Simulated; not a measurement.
# PdLi2O2, revPBE +U with spin-orbit coupling: a self-consistent calculation at fixed positions

Program: an electronic-structure code (development build), plane waves with its own PAW datasets. The cell is strained, with displaced atoms. It was generated, and needn't be a real material.

## Input

Lengths are in Å, energies in eV and positions fractional. Keys for the starting density, mixing and convergence are left out.

```yaml
crystal:
  lattice:
    - [-2.6e-05, 2.932098, -0.000107]
    - [3.68613, -3.3e-05, -0.000132]
    - [1.843218, 1.466201, -4.609556]
  atoms:
    - { symbol: Pd, position: [0.009314, 0.990913, 0.002955], spin: 1, spin_axis: [0.35608, 0.28325, -0.89049] }
    - { symbol: Li, position: [0.257423, 0.263326, 0.47548] }
    - { symbol: Li, position: [0.741595, 0.726565, 0.541061] }
    - { symbol: O, position: [0.638192, 0.106128, 0.713162] }
    - { symbol: O, position: [0.350182, 0.861845, 0.283996] }
kpoints:
  mp_grid: { grid: [6, 5, 4], shift: [0.0, 0.5, 0.5] }
magnetization:
  noncollinear: true
  spin_orbit: true
scf:
  occupations: { method: fermi_dirac }
hamiltonian:
  pseudopotentials: { kind: paw_fr }
  xc: revpbe
  hubbard:
    projectors: all-electron-ortho-atomic
    sites: [{ species: Pd, l: d, u_eff: 3.21 }]
basis:
  ecutwfc: 420
```

## Result

- Free energy: -8528.2929 eV per cell, -1705.6586 eV per atom (its zero depends on the PAW datasets)
- Energy extrapolated to zero smearing: -8528.2929 eV per cell
- Valence electrons: 36
- k-points at the start of the run: 120
- Spin: spinor wavefunctions, with every site's spin moment under 0.01 μB

Electrons near each atom are the smooth valence density's integral over a sphere (radii in Å: Pd 1.40, Li 1.40, O 0.95). The spheres may overlap, only waves up to 11 Å⁻¹ are summed, and the values aren't ionic charges.

| Atom | Electrons |
|---|---|
| Pd 1 | 17.94 |
| Li 2 | 4.16 |
| Li 3 | 4.08 |
| O 4 | 5.80 |
| O 5 | 5.80 |

Eigenvalues of the Hubbard occupation matrices (spin and orbital together):

- Pd 1 4d: 0.46 0.46 0.95 0.95 0.99 0.99 0.99 0.99 1.00 1.00

Long-wave Fourier components of the smooth valence density, as the integral over the cell of the density times exp(-iG·r), in electrons:

| h k l | d, Å | Re | Im |
|---|---|---|---|
| 0 0 1 | 4.609 | 7.80 | -0.05 |
| 0 1 1 | 3.423 | 17.2 | 1.06 |
| 0 1 0 | 3.423 | 19.1 | 1.39 |
| 1 0 1 | 2.794 | 5.02 | -1.07 |
| 1 0 0 | 2.794 | 5.54 | -0.83 |
| 0 1 2 | 2.360 | 3.13 | -0.73 |
| 0 1 -1 | 2.360 | 3.93 | 0.20 |
| 0 0 2 | 2.305 | 5.62 | -0.77 |
| 1 -1 0 | 2.295 | 5.03 | -0.67 |
| 1 1 1 | 2.295 | 5.14 | -1.29 |
| 1 0 2 | 2.121 | 15.2 | -0.56 |
| 1 0 -1 | 2.121 | 15.0 | -0.11 |
| 1 1 2 | 2.054 | 6.94 | 0.25 |
| 1 -1 1 | 2.054 | 5.31 | -0.82 |

This state isn't known to be the ground state.
